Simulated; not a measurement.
# Ga12Co4, r2SCAN: a self-consistent calculation at fixed positions

Program: an electronic-structure code (development build), plane waves with its own PAW datasets. The cell is disordered. It was generated, and needn't be a real material.

## Input

Lengths are in Å, energies in eV and positions fractional. Keys for the starting density, mixing and convergence are left out.

```yaml
crystal:
  lattice:
    - [6.892944, -0.762852, 1.299878]
    - [-0.274812, 6.473051, -0.520997]
    - [-0.068782, -0.059624, 6.469704]
  atoms:
    - { symbol: Ga, position: [0.641911, 0.00879, 0.71566] }
    - { symbol: Ga, position: [0.85912, 0.221456, 0.415441] }
    - { symbol: Ga, position: [0.538232, 0.711255, 0.982177] }
    - { symbol: Ga, position: [0.520189, 0.308876, 0.980699] }
    - { symbol: Ga, position: [0.881164, 0.357497, 0.81492] }
    - { symbol: Ga, position: [0.142727, 0.959478, 0.325357] }
    - { symbol: Ga, position: [0.399768, 0.711148, 0.401951] }
    - { symbol: Ga, position: [0.629412, 0.493221, 0.600067] }
    - { symbol: Ga, position: [0.514268, 0.102522, 0.312295] }
    - { symbol: Ga, position: [0.220101, 0.355596, 0.262709] }
    - { symbol: Ga, position: [0.064763, 0.615515, 0.078976] }
    - { symbol: Ga, position: [0.790418, 0.84378, 0.234349] }
    - { symbol: Co, position: [0.002871, 0.982076, 0.730425] }
    - { symbol: Co, position: [0.010345, 0.611994, 0.508424] }
    - { symbol: Co, position: [0.289665, 0.953446, 0.925929] }
    - { symbol: Co, position: [0.259542, 0.368566, 0.750287] }
kpoints:
  mp_grid: { grid: [3, 3, 3], shift: [0.5, 0.0, 0.5] }
magnetization:
  spin_polarized: false
scf:
  occupations: { method: fermi_dirac }
  lower_state_search: "off"
hamiltonian:
  pseudopotentials: { kind: paw }
  xc: r2scan
basis:
  ecutwfc: 500
```

## Result

- Free energy: -66001.5719 eV per cell, -4125.0982 eV per atom (its zero depends on the PAW datasets)
- Energy extrapolated to zero smearing: -66001.3168 eV per cell
- Valence electrons: 224
- k-points at the start of the run: 14
- Spin: not polarised

Electrons near each atom are the smooth valence density's integral over a sphere (radii in Å: Ga 1.40, Co 1.39). The spheres may overlap, only waves up to 11 Å⁻¹ are summed, and the values aren't ionic charges.

| Atom | Electrons |
|---|---|
| Ga 1 | 12.08 |
| Ga 2 | 12.18 |
| Ga 3 | 12.03 |
| Ga 4 | 12.25 |
| Ga 5 | 12.12 |
| Ga 6 | 12.22 |
| Ga 7 | 11.99 |
| Ga 8 | 11.96 |
| Ga 9 | 12.06 |
| Ga 10 | 12.10 |
| Ga 11 | 12.00 |
| Ga 12 | 12.01 |
| Co 13 | 16.26 |
| Co 14 | 16.47 |
| Co 15 | 16.42 |
| Co 16 | 16.19 |

Long-wave Fourier components of the smooth valence density, as its integral over the cell times exp(-iG·r), in electrons:

| h k l | d, Å | Re | Im |
|---|---|---|---|
| 1 0 0 | 6.867 | 6.30 | -13.3 |
| 0 1 0 | 6.400 | 4.15 | -0.90 |
| 0 0 1 | 6.358 | -6.56 | 8.23 |
| 1 0 1 | 5.099 | -27.0 | -11.2 |
| 1 -1 0 | 5.080 | -5.70 | -2.57 |
| 0 1 -1 | 4.657 | -10.8 | 6.14 |
| 0 1 1 | 4.377 | 21.9 | -3.41 |
| 1 1 0 | 4.364 | -1.11 | 7.97 |
| 1 -1 1 | 4.345 | 4.92 | -1.33 |
| 1 0 -1 | 4.327 | -12.2 | -16.2 |
| 1 1 1 | 3.706 | 1.75 | 6.55 |
| 1 -1 -1 | 3.676 | 4.11 | -16.6 |
| 1 1 -1 | 3.499 | -19.5 | -17.0 |
| 2 0 0 | 3.434 | 15.4 | -8.94 |

This state isn't known to be the ground state.
